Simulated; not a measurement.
# Br6C2H2, PBE: a self-consistent calculation at fixed positions

Program: an electronic-structure code (development build), plane waves with its own PAW datasets. The cell is strained, with displaced atoms. It was generated, and needn't be a real material.

## Input

Lengths are in Å, energies in eV and positions fractional. Keys for the starting density, mixing and convergence are left out.

```yaml
crystal:
  lattice:
    - [3.124961, 5.441745, 0.010486]
    - [-3.116462, 5.436837, 0.018503]
    - [-0.009237, 0.019283, 7.23381]
  atoms:
    - { symbol: Br, position: [0.694149, 0.939833, 0.997664] }
    - { symbol: Br, position: [0.070766, 0.619784, 0.493646] }
    - { symbol: Br, position: [0.367736, 0.685055, 0.998594] }
    - { symbol: Br, position: [0.312346, 0.053309, 0.505764] }
    - { symbol: Br, position: [0.943887, 0.374095, 0.002995] }
    - { symbol: Br, position: [0.63203, 0.314025, 0.507765] }
    - { symbol: C, position: [0.66695, 0.669111, 0.084214] }
    - { symbol: C, position: [0.335415, 0.331907, 0.586494] }
    - { symbol: H, position: [0.675878, 0.656313, 0.227658] }
    - { symbol: H, position: [0.324605, 0.330918, 0.731138] }
kpoints:
  mp_grid: { grid: [4, 4, 3], shift: [0.0, 0.5, 0.5] }
magnetization:
  spin_polarized: false
scf:
  occupations: { method: fermi_dirac }
  lower_state_search: "off"
hamiltonian:
  pseudopotentials: { kind: paw }
  xc: pbe
basis:
  ecutwfc: 420
```

## Result

- Free energy: -17231.7102 eV per cell, -1723.1710 eV per atom (its zero depends on the PAW datasets)
- Energy extrapolated to zero smearing: -17231.7102 eV per cell
- Valence electrons: 52
- k-points at the start of the run: 24
- Spin: not polarised

Electrons near each atom are the smooth valence density's integral over a sphere (radii in Å: Br 1.40, C 1.06, H 0.66). The spheres may overlap, only waves up to 11 Å⁻¹ are summed, and the values aren't ionic charges.

| Atom | Electrons |
|---|---|
| Br 1 | 6.22 |
| Br 2 | 6.29 |
| Br 3 | 6.18 |
| Br 4 | 6.20 |
| Br 5 | 6.25 |
| Br 6 | 6.23 |
| C 7 | 4.20 |
| C 8 | 4.24 |
| H 9 | 0.94 |
| H 10 | 0.93 |

Long-wave Fourier components of the smooth valence density, as its integral over the cell times exp(-iG·r), in electrons:

| h k l | d, Å | Re | Im |
|---|---|---|---|
| 0 0 1 | 7.234 | 0.06 | 0.34 |
| 1 1 0 | 5.439 | -5.34 | 0.12 |
| 1 0 0 | 5.417 | -5.29 | -0.36 |
| 0 1 0 | 5.410 | -5.88 | 0.03 |
| 1 1 1 | 4.359 | -3.94 | -8.95 |
| 0 1 1 | 4.343 | 4.06 | 10.1 |
| 1 0 1 | 4.337 | 4.10 | 9.24 |
| 1 1 -1 | 4.336 | 3.41 | -9.21 |
| 1 0 -1 | 4.335 | -3.38 | 10.3 |
| 0 1 -1 | 4.322 | -4.06 | 9.37 |
| 0 0 2 | 3.617 | 23.2 | -5.58 |
| 2 1 0 | 3.138 | -2.31 | -0.02 |
| 1 2 0 | 3.133 | -2.15 | -0.10 |
| 1 -1 0 | 3.121 | -2.37 | 0.32 |

This state isn't known to be the ground state.
